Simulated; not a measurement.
# Ba3In2O6, r2SCAN: a self-consistent calculation at fixed positions

Program: an electronic-structure code (development build), plane waves with its own PAW datasets. The cell is strained, with displaced atoms. It was generated, and needn't be a real material.

## Input

Lengths are in Å, energies in eV and positions fractional. Keys for the starting density, mixing and convergence are left out.

```yaml
crystal:
  lattice:
    - [0.054693, 4.25292, -0.059016]
    - [4.17246, 0.054693, -0.084626]
    - [2.332473, 2.306459, -10.93821]
  atoms:
    - { symbol: Ba, position: [0.509027, 0.506358, 0.996768] }
    - { symbol: In, position: [0.095275, 0.113003, 0.795157] }
    - { symbol: In, position: [0.912396, 0.894277, 0.202362] }
    - { symbol: O, position: [0.204629, 0.214395, 0.608771] }
    - { symbol: O, position: [0.803987, 0.810767, 0.395348] }
    - { symbol: Ba, position: [0.697895, 0.69886, 0.631906] }
    - { symbol: Ba, position: [0.330286, 0.31075, 0.361057] }
    - { symbol: O, position: [0.058793, 0.574277, 0.837703] }
    - { symbol: O, position: [0.593119, 0.081739, 0.831544] }
    - { symbol: O, position: [0.923173, 0.420808, 0.171491] }
    - { symbol: O, position: [0.415229, 0.903129, 0.167498] }
kpoints:
  mp_grid: { grid: [4, 5, 2], shift: [0.0, 0.0, 0.5] }
magnetization:
  spin_polarized: false
scf:
  occupations: { method: fermi_dirac }
  lower_state_search: "off"
hamiltonian:
  pseudopotentials: { kind: paw }
  xc: r2scan
basis:
  ecutwfc: 500
```

## Result

- Free energy: -32539.1711 eV per cell, -2958.1065 eV per atom (its zero depends on the PAW datasets)
- Energy extrapolated to zero smearing: -32539.1710 eV per cell
- Valence electrons: 92
- k-points at the start of the run: 20
- Spin: not polarised

Electrons near each atom are the smooth valence density's integral over a sphere (radii in Å: Ba 1.40, In 1.40, O 0.95). The spheres may overlap, only waves up to 11 Å⁻¹ are summed, and the values aren't ionic charges.

| Atom | Electrons |
|---|---|
| Ba 1 | 7.42 |
| In 2 | 11.77 |
| In 3 | 11.72 |
| O 4 | 5.65 |
| O 5 | 5.64 |
| Ba 6 | 7.36 |
| Ba 7 | 7.36 |
| O 8 | 5.70 |
| O 9 | 5.69 |
| O 10 | 5.70 |
| O 11 | 5.69 |

Long-wave Fourier components of the smooth valence density, as its integral over the cell times exp(-iG·r), in electrons:

| h k l | d, Å | Re | Im |
|---|---|---|---|
| 0 0 1 | 10.857 | 6.65 | -0.05 |
| 0 0 2 | 5.428 | -21.6 | 0.17 |
| 1 0 1 | 4.193 | 7.09 | 0.58 |
| 1 0 0 | 4.150 | 9.64 | 1.02 |
| 0 1 1 | 4.125 | 8.94 | 0.16 |
| 0 1 0 | 4.064 | 7.87 | 0.01 |
| 1 0 2 | 3.709 | -12.9 | 0.21 |
| 0 1 2 | 3.676 | -8.96 | 1.09 |
| 1 0 -1 | 3.623 | -7.88 | -0.28 |
| 0 0 3 | 3.619 | -17.0 | 1.09 |
| 0 1 -1 | 3.552 | -12.0 | 0.54 |
| 1 0 3 | 3.080 | -16.1 | -0.35 |
| 0 1 3 | 3.069 | -15.2 | -2.42 |
| 1 1 1 | 3.014 | 16.2 | -3.24 |

This state isn't known to be the ground state.
